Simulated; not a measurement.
# Ag2Ca2, r2SCAN: a self-consistent calculation at fixed positions

Program: an electronic-structure code (development build), plane waves with its own PAW datasets. The cell is a slab in vacuum. It was generated, and needn't be a real material.

## Input

Lengths are in Å, energies in eV and positions fractional. Keys for the starting density, mixing and convergence are left out.

```yaml
crystal:
  lattice:
    - [4.038151, 0.0, 0.0]
    - [-0.05269, -4.691678, 0.0]
    - [0.0, 0.0, 20.95133944]
  atoms:
    - { symbol: Ag, position: [0.488411, 0.003449, 0.40570199] }
    - { symbol: Ag, position: [0.956655, 0.423788, 0.59429802] }
    - { symbol: Ca, position: [0.6051, 0.932305, 0.53856615] }
    - { symbol: Ca, position: [0.975638, 0.430727, 0.45402628] }
kpoints:
  mp_grid: { grid: [5, 4, 1], shift: [0.0, 0.5, 0.0] }
magnetization:
  spin_polarized: false
scf:
  occupations: { method: fermi_dirac }
  lower_state_search: "off"
hamiltonian:
  pseudopotentials: { kind: paw }
  xc: r2scan
efield:
  axis: 3
  dipole_correction: true
basis:
  ecutwfc: 500
```

## Result

- Free energy: -18849.7029 eV per cell, -4712.4257 eV per atom (its zero depends on the PAW datasets)
- Energy extrapolated to zero smearing: -18849.6419 eV per cell
- Valence electrons: 58
- k-points at the start of the run: 10
- Spin: not polarised

Electrons near each atom are the smooth valence density's integral over a sphere (radii in Å: Ag 1.40, Ca 1.40). The spheres may overlap, only waves up to 11 Å⁻¹ are summed, and the values aren't ionic charges.

| Atom | Electrons |
|---|---|
| Ag 1 | 18.03 |
| Ag 2 | 18.01 |
| Ca 3 | 8.42 |
| Ca 4 | 8.40 |

Long-wave Fourier components of the smooth valence density, as the integral over the cell of the density times exp(-iG·r), in electrons:

| h k l | d, Å | Re | Im |
|---|---|---|---|
| 0 0 1 | 20.951 | -50.2 | -0.44 |
| 0 0 2 | 10.476 | 29.9 | 0.75 |
| 0 0 3 | 6.984 | -4.97 | -0.85 |
| 0 0 4 | 5.238 | -15.9 | 0.72 |
| 0 1 0 | 4.692 | 1.83 | -7.78 |
| 0 1 1 | 4.578 | 0.68 | -6.79 |
| 0 1 -1 | 4.578 | -3.86 | 19.6 |
| 0 1 2 | 4.282 | -2.31 | 17.7 |
| 0 1 -2 | 4.282 | 4.27 | -23.3 |
| 0 0 5 | 4.190 | 26.7 | -0.40 |
| 1 0 0 | 4.038 | 0.81 | 8.20 |
| 1 0 1 | 3.965 | -4.30 | 5.66 |
| 1 0 -1 | 3.965 | 2.74 | -20.6 |
| 0 1 3 | 3.894 | 2.10 | -20.4 |

This state isn't known to be the ground state.
